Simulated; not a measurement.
# KCeS2, r2SCAN with spin-orbit coupling: a self-consistent calculation at fixed positions

Program: an electronic-structure code (development build), plane waves with its own PAW datasets. The cell is a known structure type with other elements put in, at an estimated volume. It was generated, and needn't be a real material.

## Input

Lengths are in Å, energies in eV and positions fractional. Keys for the starting density, mixing and convergence are left out.

```yaml
crystal:
  lattice:
    - [2.021243, 3.500896, 0.0]
    - [-2.021243, 3.500896, 0.0]
    - [-2.021243, 1.166962, 7.439582]
  atoms:
    - { symbol: K, position: [0.5, 0.0, 0.5] }
    - { symbol: Ce, position: [0.0, 0.0, 0.0], spin: 1, spin_axis: [-0.25923, 0.14967, 0.95415] }
    - { symbol: S, position: [0.2653, 0.4694, 0.7959] }
    - { symbol: S, position: [0.7347, 0.5306, 0.2041] }
kpoints:
  mp_grid: { grid: [5, 5, 3], shift: [0.0, 0.5, 0.5] }
magnetization:
  noncollinear: true
  spin_orbit: true
scf:
  occupations: { method: fermi_dirac }
hamiltonian:
  pseudopotentials: { kind: paw_fr }
  xc: r2scan
basis:
  ecutwfc: 500
```

## Result

- Free energy: -9936.5060 eV per cell, -2484.1265 eV per atom (its zero depends on the PAW datasets)
- Energy extrapolated to zero smearing: -9936.4945 eV per cell
- Valence electrons: 33
- k-points at the start of the run: 38
- Spin: spinor wavefunctions
- Total spin moment of the cell: about (-0.3, 0.1, 0.9) μB

Electrons near each atom are the smooth valence density's integral over a sphere (radii in Å: K 1.40, Ce 1.40, S 1.32). The spheres may overlap, only waves up to 11 Å⁻¹ are summed, and the values aren't ionic charges. The spin moments are the program's own, under a smooth weight round each atom that overlaps its neighbours', so an atom can show some of a neighbour's spin and they needn't add up to the total.

| Atom | Electrons | Spin moment (x, y, z), μB |
|---|---|---|
| K 1 | 7.85 | 0.00, 0.00, 0.00 |
| Ce 2 | 9.36 | -0.23, 0.13, 0.85 |
| S 3 | 5.45 | 0.00, 0.00, -0.01 |
| S 4 | 5.45 | 0.00, 0.00, -0.01 |

Long-wave Fourier components of the smooth valence density, as its integral over the cell times exp(-iG·r), in electrons:

| h k l | d, Å | Re | Im |
|---|---|---|---|
| 0 0 1 | 7.440 | 5.12 | 0.00 |
| 0 0 2 | 3.720 | 5.97 | 0.00 |
| 1 1 0 | 3.459 | -0.69 | 0.00 |
| 1 0 0 | 3.459 | -0.69 | 0.00 |
| 0 1 1 | 3.459 | -0.69 | 0.00 |
| 1 0 -1 | 3.340 | 4.66 | 0.00 |
| 0 1 0 | 3.340 | 4.66 | 0.00 |
| 1 1 1 | 3.340 | 4.66 | 0.00 |
| 1 1 -1 | 2.966 | 14.5 | 0.00 |
| 0 1 2 | 2.966 | 14.5 | 0.00 |
| 1 0 1 | 2.966 | 14.5 | 0.00 |
| 1 0 -2 | 2.755 | -2.82 | 0.00 |
| 0 1 -1 | 2.755 | -2.82 | 0.00 |
| 1 1 2 | 2.755 | -2.82 | 0.00 |

This state isn't known to be the ground state. An open f shell has many self-consistent states, and a run often ends in a higher one.
